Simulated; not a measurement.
# Cl4Be2, a composed functional: a self-consistent calculation at fixed positions

Program: an electronic-structure code (development build), plane waves with its own PAW datasets. The cell is a known structure type with other elements put in, then strained and with its atoms displaced. It was generated, and needn't be a real material.

## Input

Lengths are in Å, energies in eV and positions fractional. Keys for the starting density, mixing and convergence are left out.

```yaml
crystal:
  lattice:
    - [3.326019, 0.036441, -0.025263]
    - [1.627825, -3.338277, -0.053953]
    - [0.087455, -0.148157, -11.529207]
  atoms:
    - { symbol: Cl, position: [0.520132, 0.955886, 0.739973] }
    - { symbol: Cl, position: [0.468764, 0.066675, 0.242771] }
    - { symbol: Cl, position: [0.214558, 0.596922, 0.999587] }
    - { symbol: Cl, position: [0.78216, 0.411867, 0.500729] }
    - { symbol: Be, position: [0.671994, 0.659916, 0.624901] }
    - { symbol: Be, position: [0.330073, 0.334348, 0.119165] }
kpoints:
  mp_grid: { grid: [4, 4, 1], shift: [0, 0, 0] }
magnetization:
  spin_polarized: false
scf:
  occupations: { method: methfessel_paxton, width: 0.0322 }
hamiltonian:
  pseudopotentials: { kind: paw }
  xc:
    exchange: pbe
    correlation: pbe
    exx: { coeff: 0.484, omega: 0.331 }
basis:
  ecutwfc: 420
```

## Result

The hybrid ran on the mesh above. Its free energy and density were then corrected to a 6×5×2 mesh, by adding the change that a PBE run showed between the two meshes.

- Free energy: -4514.3212 eV per cell, -752.3869 eV per atom (its zero depends on the PAW datasets)
- Valence electrons: 32
- k-points at the start of the run: 10
- Spin: not polarised

Electrons near each atom are the smooth valence density's integral over a sphere (radii in Å: Cl 1.28, Be 1.31). The spheres may overlap, only waves up to 11 Å⁻¹ are summed, and the values aren't ionic charges.

| Atom | Electrons |
|---|---|
| Cl 1 | 6.41 |
| Cl 2 | 6.41 |
| Cl 3 | 6.44 |
| Cl 4 | 6.41 |
| Be 5 | 3.38 |
| Be 6 | 3.62 |

Long-wave Fourier components of the smooth valence density, as its integral over the cell times exp(-iG·r), in electrons:

| h k l | d, Å | Re | Im |
|---|---|---|---|
| 0 0 1 | 11.525 | -0.08 | 0.07 |
| 0 0 2 | 5.763 | 0.18 | -3.88 |
| 0 0 3 | 3.842 | 0.26 | 0.11 |
| 0 1 0 | 3.355 | 0.10 | -0.36 |
| 0 1 1 | 3.244 | -3.39 | 3.54 |
| 0 1 -1 | 3.200 | 3.37 | 3.15 |
| 1 0 0 | 3.006 | -6.06 | -0.25 |
| 1 1 0 | 2.954 | -4.84 | 0.22 |
| 0 1 2 | 2.932 | -12.3 | 0.30 |
| 1 0 1 | 2.910 | -1.70 | -7.34 |
| 1 0 -1 | 2.906 | 1.92 | -7.25 |
| 0 0 4 | 2.881 | 12.4 | 1.31 |
| 1 1 1 | 2.879 | 2.08 | 6.88 |
| 0 1 -2 | 2.868 | -11.8 | 0.84 |

This state isn't known to be the ground state.
